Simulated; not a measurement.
# O4AsB, a composed functional: a self-consistent calculation at fixed positions

Program: an electronic-structure code (development build), plane waves with its own PAW datasets. The cell is strained, with displaced atoms. It was generated, and needn't be a real material.

## Input

Lengths are in Å, energies in eV and positions fractional. Keys for the starting density, mixing and convergence are left out.

```yaml
crystal:
  lattice:
    - [0.125872, 4.658695, 0.014778]
    - [4.30033, 0.125872, -0.063063]
    - [2.261212, 2.381009, -3.537926]
  atoms:
    - { symbol: O, position: [0.399413, 0.3042, 0.704865] }
    - { symbol: O, position: [0.696463, 0.115276, 0.287502] }
    - { symbol: O, position: [0.834507, 0.965803, 0.750541] }
    - { symbol: O, position: [0.005514, 0.606176, 0.247708] }
    - { symbol: As, position: [0.976779, 0.963515, 0.031247] }
    - { symbol: B, position: [0.74384, 0.226455, 0.510456] }
kpoints:
  mp_grid: { grid: [5, 5, 5], shift: [0.0, 0.5, 0.5] }
magnetization:
  spin_polarized: false
scf:
  occupations: { method: fermi_dirac }
  lower_state_search: "off"
hamiltonian:
  pseudopotentials: { kind: paw }
  xc: { exchange: { slater: 0.62, rpw86: 0.38 }, correlation: pbe }
basis:
  ecutwfc: 420
```

## Result

- Free energy: -7171.4940 eV per cell, -1195.2490 eV per atom (its zero depends on the PAW datasets)
- Energy extrapolated to zero smearing: -7171.4940 eV per cell
- Valence electrons: 42
- k-points at the start of the run: 63
- Spin: not polarised

Electrons near each atom are the smooth valence density's integral over a sphere (radii in Å: O 0.95, As 1.40, B 1.15). The spheres may overlap, only waves up to 11 Å⁻¹ are summed, and the values aren't ionic charges.

| Atom | Electrons |
|---|---|
| O 1 | 5.74 |
| O 2 | 5.91 |
| O 3 | 5.88 |
| O 4 | 6.31 |
| As 5 | 17.53 |
| B 6 | 4.89 |

Long-wave Fourier components of the smooth valence density, as its integral over the cell times exp(-iG·r), in electrons:

| h k l | d, Å | Re | Im |
|---|---|---|---|
| 1 0 0 | 3.893 | 12.8 | 9.13 |
| 1 0 1 | 3.866 | 15.6 | -7.13 |
| 0 1 1 | 3.711 | 13.6 | 7.49 |
| 0 1 0 | 3.618 | 13.7 | -2.77 |
| 0 0 1 | 3.513 | 6.67 | -2.02 |
| 1 1 1 | 3.248 | 7.21 | 1.46 |
| 1 -1 0 | 3.071 | 7.96 | -0.38 |
| 1 1 2 | 2.405 | 10.9 | -11.0 |
| 1 1 0 | 2.366 | 7.09 | 16.1 |
| 1 -1 -1 | 2.342 | 9.92 | -10.5 |
| 2 0 1 | 2.326 | 0.43 | -1.27 |
| 1 -1 1 | 2.283 | 7.07 | 8.89 |
| 0 2 1 | 2.147 | -1.18 | 1.68 |
| 1 0 -1 | 2.098 | 6.25 | 5.01 |

This state isn't known to be the ground state.
